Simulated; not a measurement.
# Co2CrGa, a composed functional: a self-consistent calculation at fixed positions

Program: an electronic-structure code (development build), plane waves with its own PAW datasets. The cell is a known structure type with other elements put in, then strained and with its atoms displaced. It was generated, and needn't be a real material.

## Input

Lengths are in Å, energies in eV and positions fractional. Keys for the starting density, mixing and convergence are left out.

```yaml
crystal:
  lattice:
    - [0.028638, 2.981851, 2.918775]
    - [2.889102, 0.09589, 2.851523]
    - [2.933838, 2.959336, 0.051154]
  atoms:
    - { symbol: Co, position: [0.283372, 0.243853, 0.23264] }
    - { symbol: Co, position: [0.727075, 0.775488, 0.755926] }
    - { symbol: Cr, position: [0.003133, 0.023408, 0.980188] }
    - { symbol: Ga, position: [0.498679, 0.49713, 0.507947] }
kpoints:
  mp_grid: { grid: [5, 6, 5], shift: [0.0, 0.5, 0.5] }
magnetization:
  spin_polarized: false
scf:
  occupations: { method: fermi_dirac }
  lower_state_search: "off"
hamiltonian:
  pseudopotentials: { kind: paw }
  xc:
    exchange: { pbe: { weight: 1.0, kappa: 1.108, mu: 0.1517 } }
    correlation: { pbe: { weight: 1.0, beta: 0.0691 } }
basis:
  ecutwfc: 420
```

## Result

- Free energy: -17309.2125 eV per cell, -4327.3031 eV per atom (its zero depends on the PAW datasets)
- Energy extrapolated to zero smearing: -17309.0707 eV per cell
- Valence electrons: 61
- k-points at the start of the run: 75
- Spin: not polarised

Electrons near each atom are the smooth valence density's integral over a sphere (radii in Å: Co 1.39, Cr 1.40, Ga 1.40). The spheres may overlap, only waves up to 11 Å⁻¹ are summed, and the values aren't ionic charges.

| Atom | Electrons |
|---|---|
| Co 1 | 16.94 |
| Co 2 | 16.95 |
| Cr 3 | 13.58 |
| Ga 4 | 12.51 |

Long-wave Fourier components of the smooth valence density, as the integral over the cell of the density times exp(-iG·r), in electrons:

| h k l | d, Å | Re | Im |
|---|---|---|---|
| 1 1 1 | 3.407 | 0.53 | -0.21 |
| 1 0 0 | 3.364 | -4.31 | -0.12 |
| 0 0 1 | 3.328 | 2.28 | 1.80 |
| 0 1 0 | 3.260 | 2.89 | -1.79 |
| 1 0 1 | 2.920 | -6.66 | 0.52 |
| 0 1 1 | 2.896 | -6.35 | 0.12 |
| 1 1 0 | 2.858 | -6.65 | 1.02 |
| 2 1 1 | 2.086 | 33.3 | -2.29 |
| 1 1 2 | 2.083 | 33.6 | -0.39 |
| 1 0 -1 | 2.041 | 32.3 | -1.84 |
| 1 -1 0 | 2.031 | 32.1 | 1.29 |
| 1 2 1 | 2.028 | 32.5 | -3.55 |
| 0 1 -1 | 2.002 | 32.1 | -3.12 |
| 2 1 2 | 1.788 | -2.46 | 0.88 |

This state isn't known to be the ground state. Spin polarisation was switched off, and a magnetic state may lie much lower.
